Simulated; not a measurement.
# F6BiCs, r2SCAN: a self-consistent calculation at fixed positions

Program: an electronic-structure code (development build), plane waves with its own PAW datasets. The cell is a known structure type with other elements put in, at an estimated volume. It was generated, and needn't be a real material.

## Input

Lengths are in Å, energies in eV and positions fractional. Keys for the starting density, mixing and convergence are left out.

```yaml
crystal:
  lattice:
    - [4.109841, 2.372822, 2.840024]
    - [-4.109841, 2.372822, 2.840024]
    - [0.0, -4.745634, 2.840024]
  atoms:
    - { symbol: F, position: [0.1926, 0.9201, 0.2905] }
    - { symbol: F, position: [0.2905, 0.1926, 0.9201] }
    - { symbol: F, position: [0.9201, 0.2905, 0.1926] }
    - { symbol: F, position: [0.8074, 0.0799, 0.7095] }
    - { symbol: F, position: [0.7095, 0.8074, 0.0799] }
    - { symbol: F, position: [0.0799, 0.7095, 0.8074] }
    - { symbol: Bi, position: [0.0, 0.0, 0.0] }
    - { symbol: Cs, position: [0.5, 0.5, 0.5] }
kpoints:
  mp_grid: { grid: [4, 4, 4], shift: [0.0, 0.0, 0.0] }
magnetization:
  spin_polarized: false
scf:
  occupations: { method: fermi_dirac }
  lower_state_search: "off"
hamiltonian:
  pseudopotentials: { kind: paw }
  xc: r2scan
basis:
  ecutwfc: 500
```

## Result

- Free energy: -22957.1170 eV per cell, -2869.6396 eV per atom (its zero depends on the PAW datasets)
- Energy extrapolated to zero smearing: -22957.1170 eV per cell
- Valence electrons: 66
- k-points at the start of the run: 14
- Spin: not polarised

Electrons near each atom are the smooth valence density's integral over a sphere (radii in Å: F 0.96, Bi 1.40, Cs 1.40). The spheres may overlap, only waves up to 11 Å⁻¹ are summed, and the values aren't ionic charges.

| Atom | Electrons |
|---|---|
| F 1 | 6.75 |
| F 2 | 6.75 |
| F 3 | 6.75 |
| F 4 | 6.75 |
| F 5 | 6.75 |
| F 6 | 6.75 |
| Bi 7 | 13.65 |
| Cs 8 | 6.67 |

Long-wave Fourier components of the smooth valence density, as its integral over the cell times exp(-iG·r), in electrons:

| h k l | d, Å | Re | Im |
|---|---|---|---|
| 0 0 1 | 5.463 | 18.3 | 0.00 |
| 0 1 0 | 5.463 | 18.3 | 0.00 |
| 1 0 0 | 5.463 | 18.3 | 0.00 |
| 1 -1 0 | 4.110 | 14.6 | 0.00 |
| 0 1 -1 | 4.110 | 14.6 | 0.00 |
| 1 0 -1 | 4.110 | 14.6 | 0.00 |
| 0 1 1 | 3.655 | 13.4 | 0.00 |
| 1 0 1 | 3.655 | 13.4 | 0.00 |
| 1 1 0 | 3.655 | 13.4 | 0.00 |
| 1 -1 1 | 3.284 | 10.6 | 0.00 |
| 1 -1 -1 | 3.284 | 10.6 | 0.00 |
| 1 1 -1 | 3.284 | 10.6 | 0.00 |
| 1 1 1 | 2.840 | -21.6 | 0.00 |
| 0 0 2 | 2.731 | -1.89 | 0.00 |

This state isn't known to be the ground state.
